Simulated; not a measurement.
# Sn2Cu2Sr3, r2SCAN: a self-consistent calculation at fixed positions

Program: an electronic-structure code (development build), plane waves with its own PAW datasets. The cell is a known structure type with other elements put in, at an estimated volume. It was generated, and needn't be a real material.

## Input

Lengths are in Å, energies in eV and positions fractional. Keys for the starting density, mixing and convergence are left out.

```yaml
crystal:
  lattice:
    - [0.0, 0.0, 4.948459]
    - [4.469027, 0.0, 0.0]
    - [2.234513, 9.906426, -2.474229]
  atoms:
    - { symbol: Sn, position: [0.3584, 0.6416, 0.7168] }
    - { symbol: Sn, position: [0.6416, 0.3584, 0.2832] }
    - { symbol: Cu, position: [0.4351, 0.0649, 0.8702] }
    - { symbol: Cu, position: [0.5649, 0.9351, 0.1298] }
    - { symbol: Sr, position: [0.0, 0.5, 0.0] }
    - { symbol: Sr, position: [0.1832, 0.8168, 0.3664] }
    - { symbol: Sr, position: [0.8168, 0.1832, 0.6336] }
kpoints:
  mp_grid: { grid: [4, 4, 2], shift: [0.0, 0.0, 0.0] }
magnetization:
  spin_polarized: false
scf:
  occupations: { method: methfessel_paxton, width: 0.0771 }
  lower_state_search: "off"
hamiltonian:
  pseudopotentials: { kind: paw }
  xc: r2scan
basis:
  ecutwfc: 500
```

## Result

- Free energy: -36008.0845 eV per cell, -5144.0121 eV per atom (its zero depends on the PAW datasets)
- Energy extrapolated to zero smearing: -36008.0841 eV per cell
- Valence electrons: 96
- k-points at the start of the run: 20
- Spin: not polarised

Electrons near each atom are the smooth valence density's integral over a sphere (radii in Å: Sn 1.40, Cu 1.40, Sr 1.40). The spheres may overlap, only waves up to 11 Å⁻¹ are summed, and the values aren't ionic charges.

| Atom | Electrons |
|---|---|
| Sn 1 | 12.31 |
| Sn 2 | 12.31 |
| Cu 3 | 18.35 |
| Cu 4 | 18.35 |
| Sr 5 | 7.93 |
| Sr 6 | 7.99 |
| Sr 7 | 7.99 |

Long-wave Fourier components of the smooth valence density, as its integral over the cell times exp(-iG·r), in electrons:

| h k l | d, Å | Re | Im |
|---|---|---|---|
| 0 0 1 | 9.906 | 16.8 | 0.00 |
| 0 0 2 | 4.953 | -17.3 | 0.00 |
| 1 0 0 | 4.801 | -32.7 | 0.00 |
| 1 0 -1 | 4.801 | -32.7 | 0.00 |
| 0 1 0 | 4.359 | 15.8 | 0.00 |
| 0 1 1 | 4.359 | 15.8 | 0.00 |
| 1 0 1 | 3.960 | 1.34 | 0.00 |
| 1 0 -2 | 3.960 | 1.34 | 0.00 |
| 0 1 2 | 3.701 | 11.5 | 0.00 |
| 0 1 -1 | 3.701 | 11.5 | 0.00 |
| 1 1 0 | 3.317 | -7.58 | 0.00 |
| 1 -1 -1 | 3.317 | -7.58 | 0.00 |
| 0 0 3 | 3.302 | 0.67 | 0.00 |
| 1 -1 -2 | 3.145 | -35.3 | 0.00 |

This state isn't known to be the ground state.
